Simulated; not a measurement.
# NFeZr4, PBE: a self-consistent calculation at fixed positions

Program: an electronic-structure code (development build), plane waves with its own PAW datasets. The cell is a crystal's, with a point defect. It was generated, and needn't be a real material.

## Input

Lengths are in Å, energies in eV and positions fractional. Keys for the starting density, mixing and convergence are left out.

```yaml
crystal:
  lattice:
    - [-3.234762, 3.216477, 2.827593]
    - [3.227521, -3.222633, 2.826355]
    - [3.247728, 3.235599, -2.834617]
  atoms:
    - { symbol: "N", position: [0.250397, 0.24416, 0.99688] }
    - { symbol: Fe, position: [0.7468, 0.754815, 0.003707] }
    - { symbol: Zr, position: [0.663768, 0.156393, 0.834798] }
    - { symbol: Zr, position: [0.174411, 0.331959, 0.504095] }
    - { symbol: Zr, position: [0.310261, 0.828191, 0.14594] }
    - { symbol: Zr, position: [0.833936, 0.672232, 0.502966] }
kpoints:
  mp_grid: { grid: [4, 4, 4], shift: [0.0, 0.5, 0.0] }
magnetization:
  spin_polarized: false
scf:
  occupations: { method: fermi_dirac }
  lower_state_search: "off"
hamiltonian:
  pseudopotentials: { kind: paw }
  xc: pbe
basis:
  ecutwfc: 420
```

## Result

- Free energy: -21600.0537 eV per cell, -3600.0089 eV per atom (its zero depends on the PAW datasets)
- Energy extrapolated to zero smearing: -21599.9216 eV per cell
- Valence electrons: 69
- k-points at the start of the run: 32
- Spin: not polarised

Electrons near each atom are the smooth valence density's integral over a sphere (radii in Å: N 1.02, Fe 1.40, Zr 1.40). The spheres may overlap, only waves up to 11 Å⁻¹ are summed, and the values aren't ionic charges.

| Atom | Electrons |
|---|---|
| N 1 | 4.46 |
| Fe 2 | 15.76 |
| Zr 3 | 9.93 |
| Zr 4 | 9.94 |
| Zr 5 | 9.94 |
| Zr 6 | 9.93 |

Long-wave Fourier components of the smooth valence density, as its integral over the cell times exp(-iG·r), in electrons:

| h k l | d, Å | Re | Im |
|---|---|---|---|
| 0 0 1 | 4.580 | 10.3 | 0.73 |
| 1 -1 0 | 4.561 | 10.0 | -0.17 |
| 1 0 -1 | 4.264 | -0.50 | 9.59 |
| 0 1 -1 | 4.257 | 1.06 | 9.54 |
| 0 1 0 | 4.253 | 1.10 | 9.90 |
| 1 0 0 | 4.248 | 0.34 | 8.56 |
| 1 -1 -1 | 3.238 | 2.37 | 0.79 |
| 1 -1 1 | 3.226 | 0.71 | -0.25 |
| 1 1 -1 | 2.827 | 7.50 | 0.39 |
| 1 0 -2 | 2.583 | 13.5 | 7.05 |
| 0 1 -2 | 2.578 | -14.2 | 7.90 |
| 0 1 1 | 2.576 | 14.9 | 8.21 |
| 2 -1 -1 | 2.574 | -16.1 | 7.17 |
| 1 0 1 | 2.572 | -13.9 | 6.24 |

This state isn't known to be the ground state.
